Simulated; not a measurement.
# CeSb, PBE: a self-consistent calculation at fixed positions

Program: an electronic-structure code (development build), plane waves with its own PAW datasets. The cell is a known structure type with other elements put in, then strained and with its atoms displaced. It was generated, and needn't be a real material.

## Input

Lengths are in Å, energies in eV and positions fractional. Keys for the starting density, mixing and convergence are left out.

```yaml
crystal:
  lattice:
    - [0.033832, 3.097878, 3.037347]
    - [3.138343, -0.0178, 3.088979]
    - [3.131686, 3.142853, -0.011143]
  atoms:
    - { symbol: Ce, position: [0.010332, 0.963984, 0.030723] }
    - { symbol: Sb, position: [0.486728, 0.500438, 0.509284] }
kpoints:
  mp_grid: { grid: [5, 5, 5], shift: [0.0, 0.5, 0.0] }
magnetization:
  spin_polarized: false
scf:
  occupations: { method: cold, width: 0.0228 }
  lower_state_search: "off"
hamiltonian:
  pseudopotentials: { kind: paw }
  xc: pbe
basis:
  ecutwfc: 420
```

## Result

- Free energy: -13061.9966 eV per cell, -6530.9983 eV per atom (its zero depends on the PAW datasets)
- Energy extrapolated to zero smearing: -13061.9966 eV per cell
- Valence electrons: 27
- k-points at the start of the run: 63
- Spin: not polarised

Electrons near each atom are the smooth valence density's integral over a sphere (radii in Å: Ce 1.40, Sb 1.40). The spheres may overlap, only waves up to 11 Å⁻¹ are summed, and the values aren't ionic charges.

| Atom | Electrons |
|---|---|
| Ce 1 | 9.35 |
| Sb 2 | 13.34 |

Long-wave Fourier components of the smooth valence density, as its integral over the cell times exp(-iG·r), in electrons:

| h k l | d, Å | Re | Im |
|---|---|---|---|
| 0 1 0 | 3.615 | -4.46 | 1.38 |
| 0 0 1 | 3.604 | -4.41 | -0.55 |
| 1 1 1 | 3.587 | -4.32 | -0.41 |
| 1 0 0 | 3.535 | -4.30 | -1.23 |
| 1 0 1 | 3.129 | 13.9 | -1.00 |
| 0 1 1 | 3.118 | 14.0 | -0.40 |
| 1 1 0 | 3.068 | 13.6 | 1.48 |
| 1 1 2 | 2.218 | 8.78 | -0.74 |
| 0 1 -1 | 2.213 | 8.59 | 1.28 |
| 1 2 1 | 2.201 | 8.68 | 0.56 |
| 1 -1 0 | 2.199 | 8.60 | -0.07 |
| 1 0 -1 | 2.172 | 8.45 | 1.18 |
| 2 1 1 | 2.169 | 8.46 | 0.47 |
| 1 0 2 | 1.896 | -4.34 | -0.34 |

This state isn't known to be the ground state.
